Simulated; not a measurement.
# CsTa3O10Ca2, r2SCAN: a self-consistent calculation at fixed positions

Program: an electronic-structure code (development build), plane waves with its own PAW datasets. The cell is disordered. It was generated, and needn't be a real material.

## Input

Lengths are in Å, energies in eV and positions fractional. Keys for the starting density, mixing and convergence are left out.

```yaml
crystal:
  lattice:
    - [5.583786, 0.943393, 0.047832]
    - [-0.31643, 5.811779, 1.164925]
    - [0.776921, -0.530848, 7.324724]
  atoms:
    - { symbol: Cs, position: [0.135888, 0.017922, 0.773569] }
    - { symbol: Ta, position: [0.513205, 0.708454, 0.211824] }
    - { symbol: Ta, position: [0.069674, 0.041136, 0.245382] }
    - { symbol: Ta, position: [0.877923, 0.562897, 0.705656] }
    - { symbol: O, position: [0.127926, 0.611654, 0.361881] }
    - { symbol: O, position: [0.849021, 0.422368, 0.240419] }
    - { symbol: O, position: [0.833982, 0.345946, 0.472223] }
    - { symbol: O, position: [0.608186, 0.750889, 0.505891] }
    - { symbol: O, position: [0.142754, 0.664197, 0.092139] }
    - { symbol: O, position: [0.74813, 0.25178, 0.096855] }
    - { symbol: O, position: [0.250617, 0.405189, 0.225573] }
    - { symbol: O, position: [0.626328, 0.077802, 0.755878] }
    - { symbol: Ca, position: [0.531501, 0.143435, 0.386677] }
    - { symbol: Ca, position: [0.429192, 0.428741, 0.91646] }
    - { symbol: O, position: [0.57544, 0.815964, 0.892076] }
    - { symbol: O, position: [0.69776, 0.997106, 0.01475] }
kpoints:
  mp_grid: { grid: [3, 3, 3], shift: [0.5, 0.0, 0.5] }
magnetization:
  spin_polarized: false
scf:
  occupations: { method: fermi_dirac }
  lower_state_search: "off"
hamiltonian:
  pseudopotentials: { kind: paw }
  xc: r2scan
basis:
  ecutwfc: 500
```

## Result

- Free energy: -44821.0840 eV per cell, -2801.3178 eV per atom (its zero depends on the PAW datasets)
- Energy extrapolated to zero smearing: -44820.9085 eV per cell
- Valence electrons: 128
- k-points at the start of the run: 14
- Spin: not polarised

Electrons near each atom are the smooth valence density's integral over a sphere (radii in Å: Cs 1.40, Ta 1.40, O 0.95, Ca 1.40). The spheres may overlap, only waves up to 11 Å⁻¹ are summed, and the values aren't ionic charges.

| Atom | Electrons |
|---|---|
| Cs 1 | 6.75 |
| Ta 2 | 10.73 |
| Ta 3 | 10.70 |
| Ta 4 | 10.64 |
| O 5 | 5.42 |
| O 6 | 5.51 |
| O 7 | 5.49 |
| O 8 | 5.52 |
| O 9 | 5.50 |
| O 10 | 5.56 |
| O 11 | 5.56 |
| O 12 | 5.44 |
| Ca 13 | 8.59 |
| Ca 14 | 8.56 |
| O 15 | 5.52 |
| O 16 | 5.47 |

Long-wave Fourier components of the smooth valence density, as its integral over the cell times exp(-iG·r), in electrons:

| h k l | d, Å | Re | Im |
|---|---|---|---|
| 0 0 1 | 7.304 | 7.81 | -19.6 |
| 0 1 0 | 5.863 | -4.98 | 1.48 |
| 1 0 0 | 5.606 | -6.43 | 13.0 |
| 0 1 1 | 4.836 | -0.56 | 5.55 |
| 1 0 1 | 4.649 | -17.2 | -7.26 |
| 0 1 -1 | 4.348 | 6.34 | -1.88 |
| 1 1 0 | 4.274 | -0.88 | -2.71 |
| 1 0 -1 | 4.269 | 3.30 | -1.08 |
| 1 1 1 | 3.950 | 7.93 | -2.48 |
| 1 -1 0 | 3.861 | -12.3 | 7.57 |
| 0 0 2 | 3.652 | -17.2 | 4.03 |
| 1 1 -1 | 3.474 | 12.7 | 21.2 |
| 1 -1 -1 | 3.429 | -2.34 | 6.61 |
| 1 -1 1 | 3.398 | 15.7 | 13.8 |

This state isn't known to be the ground state.
